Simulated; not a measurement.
# Ge4Ca2Ni4, r2SCAN: a self-consistent calculation at fixed positions

Program: an electronic-structure code (development build), plane waves with its own PAW datasets. The cell is a slab in vacuum. It was generated, and needn't be a real material.

## Input

Lengths are in Å, energies in eV and positions fractional. Keys for the starting density, mixing and convergence are left out.

```yaml
crystal:
  lattice:
    - [3.891125, 0.0, 0.0]
    - [1.596044, -7.682098, 0.0]
    - [0.0, 0.0, 17.490029]
  atoms:
    - { symbol: Ge, position: [0.477947, 0.285839, 0.042429], spin: 0.0 }
    - { symbol: Ge, position: [0.843403, 0.53707, 0.217983], spin: 0.0 }
    - { symbol: Ge, position: [0.74251, 0.77697, 0.022336], spin: 0.0 }
    - { symbol: Ge, position: [0.084481, 0.962303, 0.20067], spin: 0.0 }
    - { symbol: Ca, position: [0.077214, 0.027294, 0.042382], spin: 0.0 }
    - { symbol: Ca, position: [0.44528, 0.193408, 0.184201], spin: 0.0 }
    - { symbol: Ni, position: [0.692614, 0.764575, 0.166867], spin: 2.0 }
    - { symbol: Ni, position: [0.099343, 0.04122, 0.319072], spin: 2.0 }
    - { symbol: Ni, position: [0.852615, 0.466623, 0.073422], spin: 2.0 }
    - { symbol: Ni, position: [0.213589, 0.650906, 0.242612], spin: 2.0 }
kpoints:
  mp_grid: { grid: [5, 3, 1], shift: [0.5, 0.5, 0.0] }
magnetization:
  spin_polarized: true
scf:
  occupations: { method: fermi_dirac, width: 0.0349 }
hamiltonian:
  pseudopotentials: { kind: paw }
  xc: r2scan
basis:
  ecutwfc: 500
```

## Result

- Free energy: -44228.5739 eV per cell, -4422.8574 eV per atom (its zero depends on the PAW datasets)
- Energy extrapolated to zero smearing: -44228.5610 eV per cell
- Valence electrons: 148
- k-points at the start of the run: 8
- Spin: collinear
- Total spin moment of the cell: about 1.8 μB

Electrons near each atom are the smooth valence density's integral over a sphere (radii in Å: Ge 1.40, Ca 1.40, Ni 1.38). The spheres may overlap, only waves up to 11 Å⁻¹ are summed, and the values aren't ionic charges. The spin moments are the program's own, from other spheres that don't overlap.

| Atom | Electrons | Spin moment, μB |
|---|---|---|
| Ge 1 | 13.00 | 0.01 |
| Ge 2 | 14.08 | 0.01 |
| Ge 3 | 12.79 | 0.13 |
| Ge 4 | 13.35 | 0.00 |
| Ca 5 | 8.64 | 0.04 |
| Ca 6 | 8.66 | 0.01 |
| Ni 7 | 18.06 | 0.10 |
| Ni 8 | 17.24 | 0.78 |
| Ni 9 | 17.46 | 0.12 |
| Ni 10 | 18.07 | 0.16 |

Long-wave Fourier components of the smooth valence density, as its integral over the cell times exp(-iG·r), in electrons:

| h k l | d, Å | Re | Im |
|---|---|---|---|
| 0 0 1 | 17.490 | 65.6 | -101 |
| 0 0 2 | 8.745 | -23.9 | -51.9 |
| 0 1 0 | 7.682 | 2.32 | 19.5 |
| 0 1 1 | 7.034 | 8.09 | 1.79 |
| 0 1 -1 | 7.034 | -30.7 | 8.18 |
| 0 0 3 | 5.830 | 1.03 | 5.09 |
| 0 1 2 | 5.771 | 4.15 | -3.90 |
| 0 1 -2 | 5.771 | -15.1 | -37.6 |
| 0 1 3 | 4.644 | -9.41 | -13.3 |
| 0 1 -3 | 4.644 | 32.7 | -21.8 |
| 0 0 4 | 4.372 | 30.8 | -10.2 |
| 0 2 0 | 3.841 | 7.84 | -11.0 |
| 1 0 0 | 3.810 | 23.0 | 10.4 |
| 0 1 4 | 3.800 | -32.7 | 11.8 |

This state isn't known to be the ground state.
